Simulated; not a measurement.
# Cs3Hg2O4, a composed functional: a self-consistent calculation at fixed positions

Program: an electronic-structure code (development build), plane waves with its own PAW datasets. The cell is a crystal's, with a point defect. It was generated, and needn't be a real material.

## Input

Lengths are in Å, energies in eV and positions fractional. Keys for the starting density, mixing and convergence are left out.

```yaml
crystal:
  lattice:
    - [-0.003792, 8.557998, 0.100398]
    - [4.234176, -0.001896, -0.061252]
    - [2.22436, 2.04986, -7.450512]
  atoms:
    - { symbol: Cs, position: [0.162988, 0.33841, 0.331403] }
    - { symbol: Cs, position: [0.333739, 0.679672, 0.692768] }
    - { symbol: Cs, position: [0.837222, 0.65463, 0.665518] }
    - { symbol: Hg, position: [0.998149, 0.022293, 0.025239] }
    - { symbol: Hg, position: [0.516066, 0.002392, 0.006774] }
    - { symbol: O, position: [0.105421, 0.085081, 0.752041] }
    - { symbol: O, position: [0.591485, 0.070024, 0.714915] }
    - { symbol: O, position: [0.401164, 0.881327, 0.268384] }
    - { symbol: O, position: [0.916993, 0.85157, 0.30035] }
kpoints:
  mp_grid: { grid: [2, 5, 3], shift: [0.0, 0.5, 0.0] }
magnetization:
  spin_polarized: false
scf:
  occupations: { method: fermi_dirac }
  lower_state_search: "off"
hamiltonian:
  pseudopotentials: { kind: paw }
  xc: { exchange: { b88: 0.48, pbe: 0.52 }, correlation: pbe }
basis:
  ecutwfc: 420
```

## Result

- Free energy: -46981.1587 eV per cell, -5220.1287 eV per atom (its zero depends on the PAW datasets)
- Energy extrapolated to zero smearing: -46981.0399 eV per cell
- Valence electrons: 91
- k-points at the start of the run: 16
- Spin: not polarised

Electrons near each atom are the smooth valence density's integral over a sphere (radii in Å: Cs 1.40, Hg 1.40, O 0.95). The spheres may overlap, only waves up to 11 Å⁻¹ are summed, and the values aren't ionic charges.

| Atom | Electrons |
|---|---|
| Cs 1 | 6.72 |
| Cs 2 | 6.73 |
| Cs 3 | 6.72 |
| Hg 4 | 18.64 |
| Hg 5 | 18.62 |
| O 6 | 5.49 |
| O 7 | 5.43 |
| O 8 | 5.49 |
| O 9 | 5.47 |

Long-wave Fourier components of the smooth valence density, as its integral over the cell times exp(-iG·r), in electrons:

| h k l | d, Å | Re | Im |
|---|---|---|---|
| 1 0 0 | 8.275 | 4.15 | -5.32 |
| 0 0 1 | 7.441 | 22.6 | 3.26 |
| 1 0 1 | 6.405 | -6.84 | -2.84 |
| 1 0 -1 | 4.942 | 1.86 | 7.14 |
| 2 0 0 | 4.138 | 31.2 | 1.09 |
| 0 1 1 | 4.103 | 32.1 | -7.88 |
| 2 0 1 | 4.086 | 39.0 | -11.3 |
| 0 1 0 | 4.041 | 39.0 | 4.64 |
| 1 0 2 | 3.772 | 3.57 | 7.75 |
| 1 1 1 | 3.770 | 3.85 | 0.18 |
| 1 -1 0 | 3.747 | 0.79 | 5.54 |
| 0 0 2 | 3.720 | 1.43 | -6.36 |
| 1 -1 -1 | 3.588 | -3.24 | 5.83 |
| 1 1 0 | 3.525 | -5.21 | -1.05 |

This state isn't known to be the ground state.
